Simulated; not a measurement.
# Ag3IS, a composed functional: a self-consistent calculation at fixed positions

Program: an electronic-structure code (development build), plane waves with its own PAW datasets. The cell is strained, with displaced atoms. It was generated, and needn't be a real material.

## Input

Lengths are in Å, energies in eV and positions fractional. Keys for the starting density, mixing and convergence are left out.

```yaml
crystal:
  lattice:
    - [4.800824, 0.23611, -0.043831]
    - [0.23611, 4.978455, 0.014136]
    - [-0.043831, 0.014136, 4.788221]
  atoms:
    - { symbol: Ag, position: [0.517812, 0.39482, 0.033755] }
    - { symbol: Ag, position: [0.001193, 0.51103, 0.41012] }
    - { symbol: Ag, position: [0.402574, 0.019758, 0.499495] }
    - { symbol: I, position: [0.003537, 0.009543, 0.983541] }
    - { symbol: S, position: [0.518361, 0.5384, 0.525145] }
kpoints:
  mp_grid: { grid: [4, 4, 4], shift: [0.0, 0.0, 0.0] }
magnetization:
  spin_polarized: false
scf:
  occupations: { method: tetrahedron }
  lower_state_search: "off"
hamiltonian:
  pseudopotentials: { kind: paw }
  xc: { exchange: { b88: 0.12, rpbe: 0.88 }, correlation: pbesol }
basis:
  ecutwfc: 420
```

## Result

- Free energy: -31268.2959 eV per cell, -6253.6592 eV per atom (its zero depends on the PAW datasets)
- Valence electrons: 80
- k-points at the start of the run: 36
- Spin: not polarised

Electrons near each atom are the smooth valence density's integral over a sphere (radii in Å: Ag 1.40, I 1.40, S 1.32). The spheres may overlap, only waves up to 11 Å⁻¹ are summed, and the values aren't ionic charges.

| Atom | Electrons |
|---|---|
| Ag 1 | 18.05 |
| Ag 2 | 18.04 |
| Ag 3 | 18.01 |
| I 4 | 15.10 |
| S 5 | 5.52 |

Long-wave Fourier components of the smooth valence density, as its integral over the cell times exp(-iG·r), in electrons:

| h k l | d, Å | Re | Im |
|---|---|---|---|
| 0 1 0 | 4.961 | -3.41 | -10.5 |
| 0 0 1 | 4.787 | -4.64 | -9.86 |
| 1 0 0 | 4.784 | -3.72 | -7.29 |
| 1 1 0 | 3.623 | 0.28 | -0.35 |
| 0 1 1 | 3.457 | 0.24 | 1.47 |
| 0 1 -1 | 3.433 | 2.88 | -19.1 |
| 1 0 -1 | 3.416 | 0.36 | 12.7 |
| 1 0 1 | 3.353 | 0.69 | 5.05 |
| 1 -1 0 | 3.289 | 0.13 | -18.4 |
| 1 1 -1 | 2.901 | 37.0 | 5.57 |
| 1 1 1 | 2.876 | 40.8 | 17.0 |
| 1 -1 -1 | 2.733 | 36.2 | -5.28 |
| 1 -1 1 | 2.689 | 31.3 | 6.31 |
| 0 2 0 | 2.480 | 33.7 | 4.52 |

This state isn't known to be the ground state.
